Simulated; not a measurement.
# Li4Ge4, r2SCAN: a self-consistent calculation at fixed positions

Program: an electronic-structure code (development build), plane waves with its own PAW datasets. The cell is a known structure type with other elements put in, at an estimated volume. It was generated, and needn't be a real material.

## Input

Lengths are in Å, energies in eV and positions fractional. Keys for the starting density, mixing and convergence are left out.

```yaml
crystal:
  lattice:
    - [5.265778, 0.0, 0.0]
    - [0.0, 5.832807, 0.0]
    - [0.0, 0.0, 3.263174]
  atoms:
    - { symbol: Li, position: [0.00316, 0.19929, 0.25] }
    - { symbol: Li, position: [0.99684, 0.80071, 0.75] }
    - { symbol: Li, position: [0.49684, 0.69929, 0.75] }
    - { symbol: Li, position: [0.50316, 0.30071, 0.25] }
    - { symbol: Ge, position: [0.19923, 0.57736, 0.2512] }
    - { symbol: Ge, position: [0.80077, 0.42264, 0.7512] }
    - { symbol: Ge, position: [0.30077, 0.07736, 0.7512] }
    - { symbol: Ge, position: [0.69923, 0.92264, 0.2512] }
kpoints:
  mp_grid: { grid: [4, 3, 6], shift: [0.0, 0.0, 0.0] }
magnetization:
  spin_polarized: false
scf:
  occupations: { method: tetrahedron }
  lower_state_search: "off"
hamiltonian:
  pseudopotentials: { kind: paw }
  xc: r2scan
basis:
  ecutwfc: 500
```

## Result

- Free energy: -18028.9321 eV per cell, -2253.6165 eV per atom (its zero depends on the PAW datasets)
- Valence electrons: 68
- k-points at the start of the run: 24
- Spin: not polarised

Electrons near each atom are the smooth valence density's integral over a sphere (radii in Å: Li 1.40, Ge 1.40). The spheres may overlap, only waves up to 11 Å⁻¹ are summed, and the values aren't ionic charges.

| Atom | Electrons |
|---|---|
| Li 1 | 3.64 |
| Li 2 | 3.64 |
| Li 3 | 3.64 |
| Li 4 | 3.64 |
| Ge 5 | 12.95 |
| Ge 6 | 12.95 |
| Ge 7 | 12.95 |
| Ge 8 | 12.95 |

Long-wave Fourier components of the smooth valence density, as the integral over the cell of the density times exp(-iG·r), in electrons:

| h k l | d, Å | Re | Im |
|---|---|---|---|
| 1 1 0 | 3.909 | -9.44 | 0.00 |
| 1 -1 0 | 3.909 | -9.44 | 0.00 |
| 0 2 0 | 2.916 | 15.4 | 0.00 |
| 0 1 1 | 2.848 | 10.5 | -0.13 |
| 0 1 -1 | 2.848 | -10.5 | -0.13 |
| 2 0 0 | 2.633 | -21.7 | 0.00 |
| 1 2 0 | 2.551 | -27.4 | 0.00 |
| 1 -2 0 | 2.551 | 27.4 | 0.00 |
| 1 1 1 | 2.505 | 28.9 | -0.22 |
| 1 1 -1 | 2.505 | -28.9 | -0.22 |
| 1 -1 1 | 2.505 | 28.9 | -0.22 |
| 1 -1 -1 | 2.505 | -28.9 | -0.22 |
| 2 1 0 | 2.400 | 9.11 | 0.00 |
| 2 -1 0 | 2.400 | -9.11 | 0.00 |

This state isn't known to be the ground state.
